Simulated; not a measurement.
# Mg2S2O4Ga2Li2, PBE: a self-consistent calculation at fixed positions

Program: an electronic-structure code (development build), plane waves with its own PAW datasets. The cell is a stack of two films. It was generated, and needn't be a real material.

## Input

Lengths are in Å, energies in eV and positions fractional. Keys for the starting density, mixing and convergence are left out.

```yaml
crystal:
  lattice:
    - [3.233418, -0.039521, -0.058289]
    - [-1.66542, 3.956362, -0.026708]
    - [-0.200719, -0.156044, 10.864449]
  atoms:
    - { symbol: Mg, position: [0.013243, 0.044132, 0.054513] }
    - { symbol: Mg, position: [0.670249, 0.328851, 0.256065] }
    - { symbol: S, position: [0.340635, 0.641158, 0.166911] }
    - { symbol: S, position: [0.998505, 0.017622, 0.403981] }
    - { symbol: O, position: [0.423588, 0.738325, 0.607201] }
    - { symbol: O, position: [0.838077, 0.733434, 0.848441] }
    - { symbol: O, position: [0.65793, 0.303929, 0.465362] }
    - { symbol: O, position: [0.018945, 0.154522, 0.731258] }
    - { symbol: Ga, position: [0.988412, 0.058965, 0.5656] }
    - { symbol: Ga, position: [0.542065, 0.013449, 0.782296] }
    - { symbol: Li, position: [0.760463, 0.549841, 0.670239] }
    - { symbol: Li, position: [0.168615, 0.454648, 0.916974] }
kpoints:
  mp_grid: { grid: [6, 5, 2], shift: [0.5, 0.0, 0.0] }
magnetization:
  spin_polarized: false
scf:
  occupations: { method: fermi_dirac, width: 0.0108 }
  lower_state_search: "off"
hamiltonian:
  pseudopotentials: { kind: paw }
  xc: pbe
basis:
  ecutwfc: 420
```

## Result

- Free energy: -15890.1531 eV per cell, -1324.1794 eV per atom (its zero depends on the PAW datasets)
- Energy extrapolated to zero smearing: -15890.1523 eV per cell
- Valence electrons: 88
- k-points at the start of the run: 30
- Spin: not polarised

Electrons near each atom are the smooth valence density's integral over a sphere (radii in Å: Mg 1.40, S 1.32, O 0.95, Ga 1.40, Li 1.40). The spheres may overlap, only waves up to 11 Å⁻¹ are summed, and the values aren't ionic charges.

| Atom | Electrons |
|---|---|
| Mg 1 | 9.04 |
| Mg 2 | 9.39 |
| S 3 | 5.56 |
| S 4 | 6.00 |
| O 5 | 5.75 |
| O 6 | 5.66 |
| O 7 | 5.60 |
| O 8 | 6.06 |
| Ga 9 | 13.79 |
| Ga 10 | 13.83 |
| Li 11 | 4.13 |
| Li 12 | 3.12 |

Long-wave Fourier components of the smooth valence density, as its integral over the cell times exp(-iG·r), in electrons:

| h k l | d, Å | Re | Im |
|---|---|---|---|
| 0 0 1 | 10.856 | -8.62 | 13.3 |
| 0 0 2 | 5.428 | -6.29 | -7.37 |
| 0 1 0 | 3.934 | 20.8 | -9.72 |
| 0 1 -1 | 3.734 | 4.60 | -8.23 |
| 0 1 1 | 3.665 | -10.3 | 20.3 |
| 0 0 3 | 3.619 | -9.47 | -0.78 |
| 0 1 -2 | 3.231 | 3.04 | 5.07 |
| 0 1 2 | 3.142 | 5.81 | -3.75 |
| 1 -1 0 | 3.016 | 6.28 | 5.06 |
| 1 0 0 | 2.963 | 6.49 | 11.6 |
| 1 -1 -1 | 2.924 | 9.98 | -1.04 |
| 1 0 -1 | 2.891 | 0.72 | -4.64 |
| 1 -1 1 | 2.889 | -9.86 | 0.64 |
| 1 0 1 | 2.826 | 1.32 | -3.03 |

This state isn't known to be the ground state.
